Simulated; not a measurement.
# Te2SbAg, a composed functional: a self-consistent calculation at fixed positions

Program: an electronic-structure code (development build), plane waves with its own PAW datasets. The cell matches entry 4111783 of the Crystallography Open Database, at 0.996 times its volume per atom.

## Input

Lengths are in Å, energies in eV and positions fractional. Keys for the starting density, mixing and convergence are left out.

```yaml
crystal:
  lattice:
    - [4.284081, 0.0, 0.0]
    - [0.0, 4.284081, 0.0]
    - [0.0, 0.0, 6.058612]
  atoms:
    - { symbol: Te, position: [0.0, 0.0, 0.0] }
    - { symbol: Te, position: [0.5, 0.5, 0.5] }
    - { symbol: Sb, position: [0.0, 0.0, 0.5] }
    - { symbol: Ag, position: [0.5, 0.5, 0.0] }
kpoints:
  mp_grid: { grid: [4, 4, 3], shift: [0.5, 0.5, 0.5] }
magnetization:
  spin_polarized: false
scf:
  occupations: { method: fermi_dirac }
  lower_state_search: "off"
hamiltonian:
  pseudopotentials: { kind: paw }
  xc: { exchange: b88, correlation: vwn5 }
basis:
  ecutwfc: 420
```

## Result

- Free energy: -28348.5782 eV per cell, -7087.1445 eV per atom (its zero depends on the PAW datasets)
- Energy extrapolated to zero smearing: -28348.5458 eV per cell
- Valence electrons: 66
- k-points at the start of the run: 6
- Spin: not polarised

Electrons near each atom are the smooth valence density's integral over a sphere (radii in Å: Te 1.40, Sb 1.40, Ag 1.40). The spheres may overlap, only waves up to 11 Å⁻¹ are summed, and the values aren't ionic charges.

| Atom | Electrons |
|---|---|
| Te 1 | 14.13 |
| Te 2 | 14.14 |
| Sb 3 | 13.03 |
| Ag 4 | 17.95 |

Long-wave Fourier components of the smooth valence density, as the integral over the cell of the density times exp(-iG·r), in electrons:

| h k l | d, Å | Re | Im |
|---|---|---|---|
| 0 0 1 | 6.059 | 4.30 | 0.00 |
| 0 1 0 | 4.284 | -4.14 | 0.00 |
| 1 0 0 | 4.284 | -4.14 | 0.00 |
| 0 1 1 | 3.498 | -2.63 | 0.00 |
| 0 1 -1 | 3.498 | -2.63 | 0.00 |
| 1 0 1 | 3.498 | -2.63 | 0.00 |
| 1 0 -1 | 3.498 | -2.63 | 0.00 |
| 0 0 2 | 3.029 | 40.6 | 0.00 |
| 1 1 0 | 3.029 | 40.7 | 0.00 |
| 1 -1 0 | 3.029 | 40.7 | 0.00 |
| 1 1 1 | 2.709 | 3.54 | 0.00 |
| 1 1 -1 | 2.709 | 3.54 | 0.00 |
| 1 -1 1 | 2.709 | 3.54 | 0.00 |
| 1 -1 -1 | 2.709 | 3.54 | 0.00 |

This state isn't known to be the ground state.
